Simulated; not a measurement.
# V2Pb4O10, a composed functional +U: a self-consistent calculation at fixed positions

Program: an electronic-structure code (development build), plane waves with its own PAW datasets. The cell is a known structure type with other elements put in, at an estimated volume. It was generated, and needn't be a real material.

## Input

Lengths are in Å, energies in eV and positions fractional. Keys for the starting density, mixing and convergence are left out.

```yaml
crystal:
  lattice:
    - [0.0, 5.66786587, 0.0]
    - [6.99033544, -2.83393294, 0.0]
    - [3.03662239, 0.0, -6.44438306]
  atoms:
    - { symbol: V, position: [0.1715, 0.343, 0.347] }
    - { symbol: V, position: [0.8285, 0.657, 0.653] }
    - { symbol: Pb, position: [0.5235, 0.047, 0.734] }
    - { symbol: Pb, position: [0.4765, 0.953, 0.266] }
    - { symbol: O, position: [0.4026, 0.3304, 0.2191] }
    - { symbol: O, position: [0.0722, 0.6696, 0.7809] }
    - { symbol: O, position: [0.5974, 0.6696, 0.7809] }
    - { symbol: O, position: [0.9278, 0.3304, 0.2191] }
    - { symbol: O, position: [0.2838, 0.5676, 0.3703] }
    - { symbol: O, position: [0.7162, 0.4324, 0.6297] }
    - { symbol: O, position: [0.25, 0.0, 0.0] }
    - { symbol: O, position: [0.75, 0.0, 0.0] }
    - { symbol: Pb, position: [0.1435, 0.287, 0.8925] }
    - { symbol: Pb, position: [0.8565, 0.713, 0.1075] }
    - { symbol: O, position: [0.0718, 0.1436, 0.5793] }
    - { symbol: O, position: [0.9282, 0.8564, 0.4207] }
kpoints:
  mp_grid: { grid: [4, 3, 3], shift: [0.5, 0.5, 0.5] }
magnetization:
  spin_polarized: false
scf:
  occupations: { method: fermi_dirac }
  lower_state_search: "off"
hamiltonian:
  pseudopotentials: { kind: paw }
  xc: { exchange: r2scan, correlation: pbesol }
  hubbard:
    projectors: all-electron-ortho-atomic
    sites: [{ species: V, l: d, u_eff: 4.15 }]
basis:
  ecutwfc: 500
```

## Result

- Free energy: -59273.5213 eV per cell, -3704.5951 eV per atom (its zero depends on the PAW datasets)
- Energy extrapolated to zero smearing: -59273.3905 eV per cell
- Valence electrons: 142
- k-points at the start of the run: 18
- Spin: not polarised

Electrons near each atom are the smooth valence density's integral over a sphere (radii in Å: V 1.40, Pb 1.40, O 0.95). The spheres may overlap, only waves up to 11 Å⁻¹ are summed, and the values aren't ionic charges.

| Atom | Electrons |
|---|---|
| V 1 | 15.76 |
| V 2 | 15.76 |
| Pb 3 | 11.79 |
| Pb 4 | 11.79 |
| O 5 | 5.75 |
| O 6 | 5.75 |
| O 7 | 5.75 |
| O 8 | 5.75 |
| O 9 | 5.78 |
| O 10 | 5.78 |
| O 11 | 5.69 |
| O 12 | 5.69 |
| Pb 13 | 11.75 |
| Pb 14 | 11.75 |
| O 15 | 5.74 |
| O 16 | 5.74 |

Eigenvalues of the Hubbard occupation matrices (for one spin):

- V 1 3d: 0.27 0.28 0.35 0.36 0.36
- V 2 3d: 0.27 0.28 0.35 0.36 0.36

Long-wave Fourier components of the smooth valence density, as its integral over the cell times exp(-iG·r), in electrons:

| h k l | d, Å | Re | Im |
|---|---|---|---|
| 0 0 1 | 6.444 | 0.77 | 0.00 |
| 0 1 0 | 6.324 | 1.37 | 0.00 |
| 0 1 1 | 5.958 | 4.15 | 0.00 |
| 1 0 0 | 5.172 | 10.6 | 0.00 |
| 1 -1 0 | 5.172 | 10.6 | 0.00 |
| 1 0 1 | 4.428 | -14.9 | 0.00 |
| 1 -1 -1 | 4.428 | -14.9 | 0.00 |
| 0 1 -1 | 3.779 | 17.1 | 0.00 |
| 1 0 -1 | 3.729 | 12.7 | 0.00 |
| 1 -1 1 | 3.729 | 12.7 | 0.00 |
| 0 1 2 | 3.547 | 21.4 | 0.00 |
| 1 -2 -1 | 3.533 | 2.42 | 0.00 |
| 1 1 1 | 3.533 | 2.42 | 0.00 |
| 0 2 1 | 3.486 | 29.7 | 0.00 |

This state isn't known to be the ground state.
